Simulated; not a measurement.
# Br6Ca2I, r2SCAN: a self-consistent calculation at fixed positions

Program: an electronic-structure code (development build), plane waves with its own PAW datasets. The cell is a known structure type with other elements put in, then strained and with its atoms displaced. It was generated, and needn't be a real material.

## Input

Lengths are in Å, energies in eV and positions fractional. Keys for the starting density, mixing and convergence are left out.

```yaml
crystal:
  lattice:
    - [0.00779, 5.497338, 5.525398]
    - [5.519049, 0.011583, 5.521605]
    - [5.519108, 5.493604, 0.011524]
  atoms:
    - { symbol: Br, position: [0.782625, 0.23387, 0.227353] }
    - { symbol: Br, position: [0.171032, 0.76391, 0.282836] }
    - { symbol: Br, position: [0.251451, 0.735402, 0.754129] }
    - { symbol: Br, position: [0.694945, 0.274827, 0.738325] }
    - { symbol: Br, position: [0.231565, 0.268413, 0.749721] }
    - { symbol: Br, position: [0.795357, 0.694391, 0.262917] }
    - { symbol: Ca, position: [0.225713, 0.234257, 0.323858] }
    - { symbol: Ca, position: [0.75756, 0.793942, 0.687082] }
    - { symbol: I, position: [0.977321, 0.99728, 0.050257] }
kpoints:
  mp_grid: { grid: [3, 3, 3], shift: [0.5, 0.0, 0.5] }
magnetization:
  spin_polarized: false
scf:
  occupations: { method: fermi_dirac, width: 0.0109 }
  lower_state_search: "off"
hamiltonian:
  pseudopotentials: { kind: paw }
  xc: r2scan
total_charge: -2
basis:
  ecutwfc: 500
```

## Result

- Free energy: -27920.7008 eV per cell, -3102.3001 eV per atom (its zero depends on the PAW datasets)
- Energy extrapolated to zero smearing: -27920.6971 eV per cell
- Valence electrons: 81
- k-points at the start of the run: 14
- Spin: not polarised

Electrons near each atom are the smooth valence density's integral over a sphere (radii in Å: Br 1.40, Ca 1.40, I 1.40). The spheres may overlap, only waves up to 11 Å⁻¹ are summed, and the values aren't ionic charges.

| Atom | Electrons |
|---|---|
| Br 1 | 6.32 |
| Br 2 | 6.36 |
| Br 3 | 6.08 |
| Br 4 | 6.10 |
| Br 5 | 6.14 |
| Br 6 | 6.19 |
| Ca 7 | 8.20 |
| Ca 8 | 8.22 |
| I 9 | 15.54 |

Long-wave Fourier components of the smooth valence density, as its integral over the cell times exp(-iG·r), in electrons:

| h k l | d, Å | Re | Im |
|---|---|---|---|
| 1 1 1 | 6.371 | 16.5 | -2.33 |
| 1 0 0 | 6.359 | 20.5 | 2.22 |
| 0 0 1 | 6.354 | 6.01 | -3.91 |
| 0 1 0 | 6.354 | 14.7 | -0.30 |
| 1 1 0 | 5.518 | 9.59 | 5.57 |
| 0 1 1 | 5.515 | 9.70 | -5.17 |
| 1 0 1 | 5.490 | 10.7 | -8.27 |
| 1 2 1 | 3.903 | 17.0 | -4.96 |
| 1 0 -1 | 3.898 | 12.9 | 12.0 |
| 2 1 1 | 3.897 | 18.4 | -5.21 |
| 1 1 2 | 3.893 | 13.8 | -9.18 |
| 1 -1 0 | 3.888 | 17.1 | -0.78 |
| 0 1 -1 | 3.886 | 14.1 | 2.76 |
| 2 2 1 | 3.330 | 12.6 | 0.28 |

This state isn't known to be the ground state.
